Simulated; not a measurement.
# Pr2Fe4, r2SCAN: a self-consistent calculation at fixed positions

Program: an electronic-structure code (development build), plane waves with its own PAW datasets. The cell is a slab in vacuum. It was generated, and needn't be a real material.

## Input

Lengths are in Å, energies in eV and positions fractional. Keys for the starting density, mixing and convergence are left out.

```yaml
crystal:
  lattice:
    - [5.537285, 0.0, 0.0]
    - [-2.717684, -4.835602, 0.0]
    - [0.0, 0.0, 19.907488]
  atoms:
    - { symbol: Pr, position: [0.765688, 0.121474, 0.50365391] }
    - { symbol: Pr, position: [0.516115, 0.550362, 0.57302499] }
    - { symbol: Fe, position: [0.866855, 0.730176, 0.43391985] }
    - { symbol: Fe, position: [0.303669, 0.678855, 0.43495857] }
    - { symbol: Fe, position: [0.3251, 0.201544, 0.42697502] }
    - { symbol: Fe, position: [0.118906, 0.804729, 0.55336571] }
kpoints:
  mp_grid: { grid: [4, 4, 1], shift: [0.0, 0.0, 0.0] }
magnetization:
  spin_polarized: false
scf:
  occupations: { method: fermi_dirac }
  lower_state_search: standard
hamiltonian:
  pseudopotentials: { kind: paw }
  xc: r2scan
efield:
  axis: 3
  dipole_correction: true
basis:
  ecutwfc: 500
```

## Result

- Free energy: -31825.1173 eV per cell, -5304.1862 eV per atom (its zero depends on the PAW datasets)
- Energy extrapolated to zero smearing: -31824.6014 eV per cell
- Valence electrons: 90
- k-points at the start of the run: 10
- Spin: not polarised

Electrons near each atom are the smooth valence density's integral over a sphere (radii in Å: Pr 1.40, Fe 1.40). The spheres may overlap, only waves up to 11 Å⁻¹ are summed, and the values aren't ionic charges.

| Atom | Electrons |
|---|---|
| Pr 1 | 10.42 |
| Pr 2 | 10.41 |
| Fe 3 | 15.29 |
| Fe 4 | 15.26 |
| Fe 5 | 15.16 |
| Fe 6 | 15.23 |

Long-wave Fourier components of the smooth valence density, as its integral over the cell times exp(-iG·r), in electrons:

| h k l | d, Å | Re | Im |
|---|---|---|---|
| 0 0 1 | 19.907 | -82.4 | -8.64 |
| 0 0 2 | 9.954 | 61.6 | 15.4 |
| 0 0 3 | 6.636 | -33.4 | -18.8 |
| 0 0 4 | 4.977 | 4.54 | 18.0 |
| 0 1 0 | 4.836 | -0.73 | 22.8 |
| 1 0 0 | 4.827 | 0.69 | -14.8 |
| 1 -1 0 | 4.784 | 6.75 | -14.2 |
| 0 1 1 | 4.699 | -0.77 | -21.6 |
| 0 1 -1 | 4.699 | 0.71 | -20.2 |
| 1 0 1 | 4.691 | -5.20 | 13.4 |
| 1 0 -1 | 4.691 | 2.65 | 12.4 |
| 1 -1 1 | 4.651 | -6.53 | 10.3 |
| 1 -1 -1 | 4.651 | -3.87 | 15.0 |
| 0 1 2 | 4.349 | 3.25 | 16.3 |

This state isn't known to be the ground state.
